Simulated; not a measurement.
# SrFeF2, r2SCANh: a self-consistent calculation at fixed positions

Program: an electronic-structure code (development build), plane waves with its own PAW datasets. The cell is a known structure type with other elements put in, at an estimated volume. It was generated, and needn't be a real material.

## Input

Lengths are in Å, energies in eV and positions fractional. Keys for the starting density, mixing and convergence are left out.

```yaml
crystal:
  lattice:
    - [4.13944631, 0.0, 0.0]
    - [0.0, 4.13944631, 0.0]
    - [0.0, 0.0, 3.60399347]
  atoms:
    - { symbol: Sr, position: [0.5, 0.5, 0.5] }
    - { symbol: Fe, position: [0.0, 0.0, 0.0], spin: 4.0 }
    - { symbol: F, position: [0.5, 0.0, 0.0] }
    - { symbol: F, position: [0.0, 0.5, 0.0] }
kpoints:
  mp_grid: { grid: [4, 4, 5], shift: [0, 0, 0] }
magnetization:
  spin_polarized: true
scf:
  occupations: { method: gaussian, width: 0.0184 }
hamiltonian:
  pseudopotentials: { kind: paw }
  xc: r2scanh
basis:
  ecutwfc: 500
```

## Result

- Free energy: -9661.3766 eV per cell, -2415.3441 eV per atom (its zero depends on the PAW datasets)
- Energy extrapolated to zero smearing: -9661.3765 eV per cell
- Valence electrons: 40
- k-points at the start of the run: 18
- Spin: collinear
- Total spin moment of the cell: about 4.0 μB

Electrons near each atom are the smooth valence density's integral over a sphere (radii in Å: Sr 1.40, Fe 1.40, F 0.96). The spheres may overlap, only waves up to 11 Å⁻¹ are summed, and the values aren't ionic charges. The spin moments are the program's own, from other spheres that don't overlap.

| Atom | Electrons | Spin moment, μB |
|---|---|---|
| Sr 1 | 7.99 | 0.02 |
| Fe 2 | 15.40 | 3.25 |
| F 3 | 6.78 | 0.08 |
| F 4 | 6.78 | 0.09 |

Long-wave Fourier components of the smooth valence density, as its integral over the cell times exp(-iG·r), in electrons:

| h k l | d, Å | Re | Im |
|---|---|---|---|
| 0 1 0 | 4.139 | 7.09 | 0.00 |
| 1 0 0 | 4.139 | 7.09 | 0.00 |
| 0 0 1 | 3.604 | 18.4 | 0.00 |
| 1 1 0 | 2.927 | 4.97 | 0.00 |
| 1 -1 0 | 2.927 | 4.97 | 0.00 |
| 0 1 1 | 2.718 | 14.7 | 0.00 |
| 0 1 -1 | 2.718 | 14.7 | 0.00 |
| 1 0 1 | 2.718 | 14.7 | 0.00 |
| 1 0 -1 | 2.718 | 14.7 | 0.00 |
| 1 1 1 | 2.272 | -2.78 | 0.00 |
| 1 1 -1 | 2.272 | -2.78 | 0.00 |
| 1 -1 1 | 2.272 | -2.78 | 0.00 |
| 1 -1 -1 | 2.272 | -2.78 | 0.00 |
| 0 2 0 | 2.070 | 19.6 | 0.00 |

This state isn't known to be the ground state. A hybrid can settle in a wrong state on a partly filled d or f shell, so these values are doubtful.
